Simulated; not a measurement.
# H4Te4Se4, r2SCAN: a self-consistent calculation at fixed positions

Program: an electronic-structure code (development build), plane waves with its own PAW datasets. The cell is a known structure type with other elements put in, then strained and with its atoms displaced. It was generated, and needn't be a real material.

## Input

Lengths are in Å, energies in eV and positions fractional. Keys for the starting density, mixing and convergence are left out.

```yaml
crystal:
  lattice:
    - [0.00408, 4.907368, 4.96237]
    - [4.850594, -0.001598, 4.968048]
    - [4.824831, 4.887284, 0.024164]
  atoms:
    - { symbol: H, position: [0.100398, 0.102409, 0.102868] }
    - { symbol: H, position: [0.104926, 0.102313, 0.694376] }
    - { symbol: H, position: [0.673296, 0.118463, 0.097547] }
    - { symbol: H, position: [0.094011, 0.693287, 0.11428] }
    - { symbol: Te, position: [0.389659, 0.378097, 0.343107] }
    - { symbol: Te, position: [0.343007, 0.378348, 0.890253] }
    - { symbol: Te, position: [0.877848, 0.344065, 0.398052] }
    - { symbol: Te, position: [0.36792, 0.865778, 0.396114] }
    - { symbol: Se, position: [0.854734, 0.851416, 0.883402] }
    - { symbol: Se, position: [0.867718, 0.864577, 0.381071] }
    - { symbol: Se, position: [0.367183, 0.879999, 0.865054] }
    - { symbol: Se, position: [0.871022, 0.357025, 0.894934] }
kpoints:
  mp_grid: { grid: [3, 3, 3], shift: [0.5, 0.5, 0.0] }
magnetization:
  spin_polarized: false
scf:
  occupations: { method: fermi_dirac }
  lower_state_search: "off"
hamiltonian:
  pseudopotentials: { kind: paw }
  xc: r2scan
basis:
  ecutwfc: 500
```

## Result

- Free energy: -49944.7259 eV per cell, -4162.0605 eV per atom (its zero depends on the PAW datasets)
- Energy extrapolated to zero smearing: -49944.5906 eV per cell
- Valence electrons: 132
- k-points at the start of the run: 14
- Spin: not polarised

Electrons near each atom are the smooth valence density's integral over a sphere (radii in Å: H 0.66, Te 1.40, Se 1.40). The spheres may overlap, only waves up to 11 Å⁻¹ are summed, and the values aren't ionic charges.

| Atom | Electrons |
|---|---|
| H 1 | 0.47 |
| H 2 | 0.47 |
| H 3 | 0.47 |
| H 4 | 0.47 |
| Te 5 | 13.84 |
| Te 6 | 13.83 |
| Te 7 | 13.82 |
| Te 8 | 13.82 |
| Se 9 | 14.64 |
| Se 10 | 14.65 |
| Se 11 | 14.66 |
| Se 12 | 14.67 |

Long-wave Fourier components of the smooth valence density, as its integral over the cell times exp(-iG·r), in electrons:

| h k l | d, Å | Re | Im |
|---|---|---|---|
| 0 1 0 | 5.665 | 3.06 | 0.19 |
| 1 1 1 | 5.662 | 2.47 | -1.05 |
| 1 0 0 | 5.656 | 3.02 | 0.39 |
| 0 0 1 | 5.625 | 3.95 | -0.38 |
| 1 1 0 | 4.953 | 0.41 | -0.46 |
| 1 0 1 | 4.898 | 1.77 | 0.11 |
| 0 1 1 | 4.836 | -5.90 | -0.17 |
| 2 1 1 | 3.489 | 0.50 | -0.86 |
| 0 1 -1 | 3.476 | -0.27 | -4.45 |
| 1 2 1 | 3.471 | 0.80 | -1.59 |
| 1 0 -1 | 3.450 | -0.12 | -2.43 |
| 1 -1 0 | 3.449 | 0.29 | 3.29 |
| 1 1 2 | 3.433 | 0.44 | -7.71 |
| 2 2 1 | 2.984 | 2.42 | -4.61 |

This state isn't known to be the ground state.
